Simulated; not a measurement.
# Li2RbKSe2, r2SCAN: a self-consistent calculation at fixed positions

Program: an electronic-structure code (development build), plane waves with its own PAW datasets. The cell is a crystal's, with a point defect. It was generated, and needn't be a real material.

## Input

Lengths are in Å, energies in eV and positions fractional. Keys for the starting density, mixing and convergence are left out.

```yaml
crystal:
  lattice:
    - [4.44091, 0.040352, 0.201378]
    - [0.040352, 4.446012, 0.022295]
    - [0.322821, 0.035739, 7.199557]
  atoms:
    - { symbol: Li, position: [0.795505, 0.238674, 0.985974] }
    - { symbol: Li, position: [0.213779, 0.753107, 0.991022] }
    - { symbol: Rb, position: [0.249629, 0.263869, 0.693774] }
    - { symbol: K, position: [0.805994, 0.744864, 0.346636] }
    - { symbol: Se, position: [0.263811, 0.270577, 0.179231] }
    - { symbol: Se, position: [0.795362, 0.771344, 0.766733] }
kpoints:
  mp_grid: { grid: [4, 4, 3], shift: [0.5, 0.0, 0.5] }
magnetization:
  spin_polarized: false
scf:
  occupations: { method: fermi_dirac }
  lower_state_search: "off"
hamiltonian:
  pseudopotentials: { kind: paw }
  xc: r2scan
total_charge: 2
basis:
  ecutwfc: 500
```

## Result

- Free energy: -16202.8357 eV per cell, -2700.4726 eV per atom (its zero depends on the PAW datasets)
- Energy extrapolated to zero smearing: -16202.7069 eV per cell
- Valence electrons: 54
- k-points at the start of the run: 24
- Spin: not polarised

Electrons near each atom are the smooth valence density's integral over a sphere (radii in Å: Li 1.40, Rb 1.40, K 1.40, Se 1.40). The spheres may overlap, only waves up to 11 Å⁻¹ are summed, and the values aren't ionic charges.

| Atom | Electrons |
|---|---|
| Li 1 | 2.61 |
| Li 2 | 2.62 |
| Rb 3 | 7.47 |
| K 4 | 7.80 |
| Se 5 | 14.75 |
| Se 6 | 14.79 |

Long-wave Fourier components of the smooth valence density, as its integral over the cell times exp(-iG·r), in electrons:

| h k l | d, Å | Re | Im |
|---|---|---|---|
| 0 0 1 | 7.177 | 6.05 | 2.41 |
| 0 1 0 | 4.445 | -0.48 | 0.57 |
| 1 0 0 | 4.427 | 5.97 | -0.35 |
| 1 0 1 | 3.929 | -13.7 | -2.72 |
| 0 1 1 | 3.794 | -13.3 | -2.76 |
| 0 1 -1 | 3.764 | 13.2 | -8.40 |
| 1 0 -1 | 3.625 | 13.0 | -8.17 |
| 0 0 2 | 3.589 | -21.3 | -4.12 |
| 1 1 0 | 3.165 | -27.0 | 9.03 |
| 1 -1 0 | 3.110 | 27.7 | -2.57 |
| 1 1 1 | 2.974 | 0.79 | 0.46 |
| 1 0 2 | 2.919 | -19.5 | 1.17 |
| 1 -1 1 | 2.915 | -1.59 | 1.81 |
| 1 1 -1 | 2.823 | 3.30 | 0.37 |

This state isn't known to be the ground state.
